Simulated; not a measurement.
# CaCo2As2, PBE0: a self-consistent calculation at fixed positions

Program: an electronic-structure code (development build), plane waves with its own PAW datasets. The cell is a known structure type with other elements put in, at an estimated volume. It was generated, and needn't be a real material.

## Input

Lengths are in Å, energies in eV and positions fractional. Keys for the starting density, mixing and convergence are left out.

```yaml
crystal:
  lattice:
    - [2.094546, 3.62786, 0.0]
    - [-2.094546, 3.62786, 0.0]
    - [0.0, 0.0, 6.88208]
  atoms:
    - { symbol: Ca, position: [0.0, 0.0, 0.0] }
    - { symbol: Co, position: [0.3333, 0.3334, 0.6342], spin: -3.0 }
    - { symbol: Co, position: [0.6667, 0.6666, 0.3658], spin: 3.0 }
    - { symbol: As, position: [0.3333, 0.3334, 0.2507] }
    - { symbol: As, position: [0.6667, 0.6666, 0.7493] }
kpoints:
  mp_grid: { grid: [5, 5, 3], shift: [0, 0, 0] }
magnetization:
  spin_polarized: true
scf:
  occupations: { method: fermi_dirac }
hamiltonian:
  pseudopotentials: { kind: paw }
  xc: pbe0
basis:
  ecutwfc: 420
```

## Result

- Free energy: -21784.1751 eV per cell, -4356.8350 eV per atom (its zero depends on the PAW datasets)
- Energy extrapolated to zero smearing: -21784.1750 eV per cell
- Valence electrons: 74
- k-points at the start of the run: 24
- Spin: collinear
- Total spin moment of the cell: about 0.0 μB

Electrons near each atom are the smooth valence density's integral over a sphere (radii in Å: Ca 1.40, Co 1.39, As 1.40). The spheres may overlap, only waves up to 11 Å⁻¹ are summed, and the values aren't ionic charges. The spin moments are the program's own, from other spheres that don't overlap.

| Atom | Electrons | Spin moment, μB |
|---|---|---|
| Ca 1 | 8.41 | 0.00 |
| Co 2 | 16.13 | -2.53 |
| Co 3 | 16.13 | 2.53 |
| As 4 | 14.34 | 0.03 |
| As 5 | 14.34 | -0.03 |

Long-wave Fourier components of the smooth valence density, as the integral over the cell of the density times exp(-iG·r), in electrons:

| h k l | d, Å | Re | Im |
|---|---|---|---|
| 0 0 1 | 6.882 | -12.6 | 0.00 |
| 0 1 0 | 3.628 | -18.5 | 0.00 |
| 1 1 0 | 3.628 | -18.5 | 0.00 |
| 1 0 0 | 3.628 | -18.5 | 0.00 |
| 0 0 2 | 3.441 | -18.9 | 0.00 |
| 0 1 1 | 3.209 | 12.8 | 0.00 |
| 0 1 -1 | 3.209 | 16.1 | 0.00 |
| 1 1 1 | 3.209 | 16.1 | 0.00 |
| 1 1 -1 | 3.209 | 12.8 | 0.00 |
| 1 0 1 | 3.209 | 12.8 | 0.00 |
| 1 0 -1 | 3.209 | 16.1 | 0.00 |
| 0 1 2 | 2.497 | -4.42 | 0.00 |
| 0 1 -2 | 2.497 | 34.0 | 0.00 |
| 1 1 2 | 2.497 | 34.0 | 0.00 |

This state isn't known to be the ground state.
